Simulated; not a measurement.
# Er2SrNiO5, a composed functional: a self-consistent calculation at fixed positions

Program: an electronic-structure code (development build), plane waves with its own PAW datasets. The cell is a known structure type with other elements put in, then strained and with its atoms displaced. It was generated, and needn't be a real material.

## Input

Lengths are in Å, energies in eV and positions fractional. Keys for the starting density, mixing and convergence are left out.

```yaml
crystal:
  lattice:
    - [-0.065725, 5.469132, -0.059726]
    - [3.589864, -0.042981, -0.021885]
    - [1.794999, 2.771844, -5.484151]
  atoms:
    - { symbol: Er, position: [0.195335, 0.143314, 0.619047] }
    - { symbol: Er, position: [0.822078, 0.805395, 0.386385] }
    - { symbol: Sr, position: [0.503471, 0.969197, 0.003144] }
    - { symbol: Ni, position: [0.055074, 0.534062, 0.98928] }
    - { symbol: O, position: [0.348753, 0.643763, 0.706807] }
    - { symbol: O, position: [0.91946, 0.685558, 0.700646] }
    - { symbol: O, position: [0.643143, 0.38421, 0.282133] }
    - { symbol: O, position: [0.1061, 0.355391, 0.306297] }
    - { symbol: O, position: [0.993413, 0.966527, 0.992282] }
kpoints:
  mp_grid: { grid: [4, 5, 4], shift: [0.5, 0.5, 0.5] }
magnetization:
  spin_polarized: false
scf:
  occupations: { method: fermi_dirac }
  lower_state_search: "off"
hamiltonian:
  pseudopotentials: { kind: paw }
  xc:
    exchange: { pbe: { weight: 1.0, kappa: 1.219, mu: 0.2221 } }
    correlation: pbe
total_charge: 2
basis:
  ecutwfc: 420
```

## Result

- Free energy: -36467.7472 eV per cell, -4051.9719 eV per atom (its zero depends on the PAW datasets)
- Energy extrapolated to zero smearing: -36467.2541 eV per cell
- Valence electrons: 100
- k-points at the start of the run: 40
- Spin: not polarised

Electrons near each atom are the smooth valence density's integral over a sphere (radii in Å: Er 1.40, Sr 1.40, Ni 1.38, O 0.95). The spheres may overlap, only waves up to 11 Å⁻¹ are summed, and the values aren't ionic charges.

| Atom | Electrons |
|---|---|
| Er 1 | 20.59 |
| Er 2 | 20.13 |
| Sr 3 | 7.95 |
| Ni 4 | 19.26 |
| O 5 | 5.76 |
| O 6 | 5.65 |
| O 7 | 5.59 |
| O 8 | 5.62 |
| O 9 | 5.93 |

Long-wave Fourier components of the smooth valence density, as its integral over the cell times exp(-iG·r), in electrons:

| h k l | d, Å | Re | Im |
|---|---|---|---|
| 0 0 1 | 5.442 | -5.09 | 1.63 |
| 1 0 1 | 4.929 | 26.8 | -2.88 |
| 1 0 0 | 4.843 | 29.8 | -6.61 |
| 0 1 1 | 3.421 | -8.82 | 6.51 |
| 0 1 0 | 3.396 | -0.39 | 8.69 |
| 1 0 2 | 3.054 | -13.9 | 0.85 |
| 1 -1 0 | 3.034 | 13.8 | -4.32 |
| 1 0 -1 | 2.993 | -17.5 | -4.53 |
| 1 1 1 | 2.967 | 12.2 | 9.77 |
| 2 0 1 | 2.733 | 29.9 | -9.74 |
| 0 0 2 | 2.721 | 9.82 | 1.65 |
| 1 -1 1 | 2.652 | -29.4 | 4.42 |
| 1 -1 -1 | 2.648 | -33.1 | 6.72 |
| 1 1 2 | 2.630 | -32.9 | 2.45 |

This state isn't known to be the ground state.
